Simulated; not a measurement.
# V4Ga10, a composed functional: a self-consistent calculation at fixed positions

Program: an electronic-structure code (development build), plane waves with its own PAW datasets. The cell is a crystal's, with a point defect. It was generated, and needn't be a real material.

## Input

Lengths are in Å, energies in eV and positions fractional. Keys for the starting density, mixing and convergence are left out.

```yaml
crystal:
  lattice:
    - [9.014281, 0.024915, 0.142383]
    - [0.024915, 9.098534, 0.021367]
    - [0.042756, 0.006416, 2.652225]
  atoms:
    - { symbol: V, position: [0.321809, 0.818007, 0.511728] }
    - { symbol: V, position: [0.180498, 0.320859, 0.487315] }
    - { symbol: V, position: [0.679996, 0.181454, 0.496207] }
    - { symbol: Ga, position: [0.823702, 0.679753, 0.503257] }
    - { symbol: V, position: [0.293794, 0.558357, 0.00821] }
    - { symbol: Ga, position: [0.441906, 0.298118, 0.988634] }
    - { symbol: Ga, position: [0.707637, 0.439957, 0.003166] }
    - { symbol: Ga, position: [0.558205, 0.708897, 0.989215] }
    - { symbol: Ga, position: [0.790347, 0.944039, 0.000648] }
    - { symbol: Ga, position: [0.938252, 0.207059, 0.001856] }
    - { symbol: Ga, position: [0.205373, 0.053269, 0.018907] }
    - { symbol: Ga, position: [0.070048, 0.790283, 0.996231] }
    - { symbol: Ga, position: [0.501876, 0.002457, 0.996186] }
    - { symbol: Ga, position: [0.996895, 0.498775, 0.990051] }
kpoints:
  mp_grid: { grid: [2, 2, 7], shift: [0.0, 0.5, 0.0] }
magnetization:
  spin_polarized: false
scf:
  occupations: { method: fermi_dirac }
  lower_state_search: "off"
hamiltonian:
  pseudopotentials: { kind: paw }
  xc: { exchange: { b88: 0.28, rpw86: 0.72 }, correlation: pbesol }
basis:
  ecutwfc: 420
```

## Result

- Free energy: -49867.7894 eV per cell, -3561.9850 eV per atom (its zero depends on the PAW datasets)
- Energy extrapolated to zero smearing: -49867.6314 eV per cell
- Valence electrons: 182
- k-points at the start of the run: 14
- Spin: not polarised

Electrons near each atom are the smooth valence density's integral over a sphere (radii in Å: V 1.40, Ga 1.40). The spheres may overlap, only waves up to 11 Å⁻¹ are summed, and the values aren't ionic charges.

| Atom | Electrons |
|---|---|
| V 1 | 12.40 |
| V 2 | 12.29 |
| V 3 | 12.36 |
| Ga 4 | 12.27 |
| V 5 | 12.18 |
| Ga 6 | 12.24 |
| Ga 7 | 12.21 |
| Ga 8 | 12.20 |
| Ga 9 | 12.18 |
| Ga 10 | 12.24 |
| Ga 11 | 12.20 |
| Ga 12 | 12.22 |
| Ga 13 | 12.36 |
| Ga 14 | 12.37 |

Long-wave Fourier components of the smooth valence density, as its integral over the cell times exp(-iG·r), in electrons:

| h k l | d, Å | Re | Im |
|---|---|---|---|
| 0 1 0 | 9.098 | -0.49 | 0.05 |
| 1 0 0 | 9.011 | -0.41 | -0.03 |
| 1 1 0 | 6.420 | -7.08 | -0.06 |
| 1 -1 0 | 6.385 | -10.5 | 0.06 |
| 0 2 0 | 4.549 | -10.3 | 0.79 |
| 2 0 0 | 4.505 | -11.0 | -0.39 |
| 1 2 0 | 4.070 | 10.3 | -0.63 |
| 1 -2 0 | 4.052 | -9.81 | 1.64 |
| 2 1 0 | 4.046 | -8.86 | -2.21 |
| 2 -1 0 | 4.029 | 6.79 | -1.04 |
| 2 2 0 | 3.210 | -12.6 | -1.10 |
| 2 -2 0 | 3.193 | -14.8 | 0.86 |
| 0 3 0 | 3.033 | 3.27 | -2.78 |
| 3 0 0 | 3.004 | -3.64 | -0.45 |

This state isn't known to be the ground state.
